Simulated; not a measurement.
# NaRhRb2F6, r2SCAN: a self-consistent calculation at fixed positions

Program: an electronic-structure code (development build), plane waves with its own PAW datasets. The cell matches entry 1539956 of the Crystallography Open Database, at 0.984 times its volume per atom.

## Input

Lengths are in Å, energies in eV and positions fractional. Keys for the starting density, mixing and convergence are left out.

```yaml
crystal:
  lattice:
    - [0.0, 4.222956, 4.222956]
    - [4.222956, 0.0, 4.222956]
    - [4.222956, 4.222956, 0.0]
  atoms:
    - { symbol: Na, position: [0.5, 0.5, 0.5] }
    - { symbol: Rh, position: [0.0, 0.0, 0.0] }
    - { symbol: Rb, position: [0.25, 0.25, 0.25] }
    - { symbol: Rb, position: [0.75, 0.75, 0.75] }
    - { symbol: F, position: [0.766, 0.234, 0.234] }
    - { symbol: F, position: [0.234, 0.766, 0.234] }
    - { symbol: F, position: [0.234, 0.766, 0.766] }
    - { symbol: F, position: [0.766, 0.234, 0.766] }
    - { symbol: F, position: [0.234, 0.234, 0.766] }
    - { symbol: F, position: [0.766, 0.766, 0.234] }
kpoints:
  mp_grid: { grid: [4, 4, 4], shift: [0.0, 0.0, 0.0] }
magnetization:
  spin_polarized: false
scf:
  occupations: { method: cold, width: 0.1044 }
  lower_state_search: "off"
hamiltonian:
  pseudopotentials: { kind: paw }
  xc: r2scan
basis:
  ecutwfc: 500
```

## Result

- Free energy: -19327.5889 eV per cell, -1932.7589 eV per atom (its zero depends on the PAW datasets)
- Energy extrapolated to zero smearing: -19327.5889 eV per cell
- Valence electrons: 86
- k-points at the start of the run: 8
- Spin: not polarised

Electrons near each atom are the smooth valence density's integral over a sphere (radii in Å: Na 1.40, Rh 1.40, Rb 1.40, F 0.96). The spheres may overlap, only waves up to 11 Å⁻¹ are summed, and the values aren't ionic charges.

| Atom | Electrons |
|---|---|
| Na 1 | 8.46 |
| Rh 2 | 16.67 |
| Rb 3 | 7.47 |
| Rb 4 | 7.47 |
| F 5 | 6.74 |
| F 6 | 6.74 |
| F 7 | 6.74 |
| F 8 | 6.74 |
| F 9 | 6.74 |
| F 10 | 6.74 |

Long-wave Fourier components of the smooth valence density, as its integral over the cell times exp(-iG·r), in electrons:

| h k l | d, Å | Re | Im |
|---|---|---|---|
| 0 0 1 | 4.876 | 9.93 | 0.00 |
| 0 1 0 | 4.876 | 9.93 | 0.00 |
| 1 0 0 | 4.876 | 9.93 | 0.00 |
| 1 1 1 | 4.876 | 9.93 | 0.00 |
| 0 1 1 | 4.223 | 21.5 | 0.00 |
| 1 0 1 | 4.223 | 21.5 | 0.00 |
| 1 1 0 | 4.223 | 21.5 | 0.00 |
| 1 2 1 | 2.986 | 14.8 | 0.00 |
| 2 1 1 | 2.986 | 14.8 | 0.00 |
| 0 1 -1 | 2.986 | 14.8 | 0.00 |
| 1 0 -1 | 2.986 | 14.8 | 0.00 |
| 1 1 2 | 2.986 | 14.8 | 0.00 |
| 1 -1 0 | 2.986 | 14.8 | 0.00 |
| 0 1 2 | 2.546 | 1.92 | 0.00 |

This state isn't known to be the ground state.
